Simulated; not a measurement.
# B2Y, PBE: a self-consistent calculation at fixed positions

Program: an electronic-structure code (development build), plane waves with its own PAW datasets. The cell is a known structure type with other elements put in, at an estimated volume. It was generated, and needn't be a real material.

## Input

Lengths are in Å, energies in eV and positions fractional. Keys for the starting density, mixing and convergence are left out.

```yaml
crystal:
  lattice:
    - [3.347031, 0.0, 0.0]
    - [-1.673516, 2.898615, 0.0]
    - [0.0, 0.0, 3.94865]
  atoms:
    - { symbol: B, position: [0.3333, 0.6667, 0.5] }
    - { symbol: B, position: [0.6666, 0.3333, 0.5] }
    - { symbol: "Y", position: [0.0, 0.0, 0.0] }
kpoints:
  mp_grid: { grid: [6, 6, 5], shift: [0.0, 0.0, 0.5] }
magnetization:
  spin_polarized: false
scf:
  occupations: { method: fermi_dirac }
  lower_state_search: "off"
hamiltonian:
  pseudopotentials: { kind: paw }
  xc: pbe
basis:
  ecutwfc: 420
```

## Result

- Free energy: -4162.2032 eV per cell, -1387.4011 eV per atom (its zero depends on the PAW datasets)
- Energy extrapolated to zero smearing: -4162.1883 eV per cell
- Valence electrons: 17
- k-points at the start of the run: 39
- Spin: not polarised

Electrons near each atom are the smooth valence density's integral over a sphere (radii in Å: B 1.15, Y 1.40). The spheres may overlap, only waves up to 11 Å⁻¹ are summed, and the values aren't ionic charges.

| Atom | Electrons |
|---|---|
| B 1 | 2.86 |
| B 2 | 2.86 |
| Y 3 | 9.06 |

Long-wave Fourier components of the smooth valence density, as its integral over the cell times exp(-iG·r), in electrons:

| h k l | d, Å | Re | Im |
|---|---|---|---|
| 0 0 1 | 3.949 | 3.01 | 0.00 |
| 0 1 0 | 2.899 | 3.72 | 0.00 |
| 1 0 0 | 2.899 | 3.72 | 0.00 |
| 1 -1 0 | 2.899 | 3.72 | 0.00 |
| 0 1 1 | 2.337 | 4.58 | 0.00 |
| 0 1 -1 | 2.337 | 4.58 | 0.00 |
| 1 0 1 | 2.337 | 4.58 | 0.00 |
| 1 0 -1 | 2.337 | 4.58 | 0.00 |
| 1 -1 1 | 2.337 | 4.58 | 0.00 |
| 1 -1 -1 | 2.337 | 4.58 | 0.00 |
| 0 0 2 | 1.974 | 3.54 | 0.00 |
| 1 1 0 | 1.673 | 2.05 | 0.00 |
| 1 -2 0 | 1.673 | 2.05 | 0.00 |
| 2 -1 0 | 1.673 | 2.05 | 0.00 |

This state isn't known to be the ground state.
